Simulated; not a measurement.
# SnHgK2Se4, r2SCAN0: a self-consistent calculation at fixed positions

Program: an electronic-structure code (development build), plane waves with its own PAW datasets. The cell matches entry 1535475 of the Crystallography Open Database, at 1.036 times its volume per atom.

## Input

Lengths are in Å, energies in eV and positions fractional. Keys for the starting density, mixing and convergence are left out.

```yaml
crystal:
  lattice:
    - [-4.081223, 4.081223, 3.515484]
    - [4.081223, -4.081223, 3.515484]
    - [4.081223, 4.081223, -3.515484]
  atoms:
    - { symbol: Sn, position: [0.5, 0.5, 0.0] }
    - { symbol: Hg, position: [0.0, 0.0, 0.0] }
    - { symbol: K, position: [0.5, 0.0, 0.5] }
    - { symbol: K, position: [0.0, 0.5, 0.5] }
    - { symbol: Se, position: [0.5641, 0.5641, 0.6556] }
    - { symbol: Se, position: [0.4359, 0.0915, 0.0] }
    - { symbol: Se, position: [0.9085, 0.9085, 0.3444] }
    - { symbol: Se, position: [0.0915, 0.4359, 0.0] }
kpoints:
  mp_grid: { grid: [2, 2, 2], shift: [0, 0, 0] }
magnetization:
  spin_polarized: false
scf:
  occupations: { method: fermi_dirac }
hamiltonian:
  pseudopotentials: { kind: paw }
  xc: r2scan0
basis:
  ecutwfc: 500
```

## Result

The hybrid ran on the mesh above. Its free energy and density were then corrected to a 4×4×3 mesh, by adding the change that an r2SCAN run showed between the two meshes.

- Free energy: -44865.2061 eV per cell, -5608.1508 eV per atom (its zero depends on the PAW datasets)
- Valence electrons: 116
- k-points at the start of the run: 4
- Spin: not polarised

Electrons near each atom are the smooth valence density's integral over a sphere (radii in Å: Sn 1.40, Hg 1.40, K 1.40, Se 1.40). The spheres may overlap, only waves up to 11 Å⁻¹ are summed, and the values aren't ionic charges.

| Atom | Electrons |
|---|---|
| Sn 1 | 12.20 |
| Hg 2 | 18.53 |
| K 3 | 7.83 |
| K 4 | 7.83 |
| Se 5 | 15.02 |
| Se 6 | 15.02 |
| Se 7 | 15.02 |
| Se 8 | 15.02 |

Long-wave Fourier components of the smooth valence density, as its integral over the cell times exp(-iG·r), in electrons:

| h k l | d, Å | Re | Im |
|---|---|---|---|
| 0 0 1 | 5.772 | 26.9 | 0.00 |
| 1 -1 0 | 5.772 | 26.9 | 0.00 |
| 0 1 0 | 5.327 | 3.41 | 0.00 |
| 0 1 -1 | 5.327 | 3.41 | 0.00 |
| 1 0 0 | 5.327 | 3.41 | 0.00 |
| 1 0 -1 | 5.327 | 3.41 | 0.00 |
| 1 -1 1 | 4.081 | 9.05 | 0.00 |
| 1 -1 -1 | 4.081 | 9.05 | 0.00 |
| 1 1 -1 | 3.515 | -12.9 | 0.00 |
| 0 1 1 | 3.240 | 5.73 | -33.4 |
| 0 1 -2 | 3.240 | 5.73 | -33.4 |
| 1 0 1 | 3.240 | 5.73 | -33.4 |
| 1 0 -2 | 3.240 | 5.73 | -33.4 |
| 1 -2 0 | 3.240 | 5.73 | -33.4 |

This state isn't known to be the ground state.
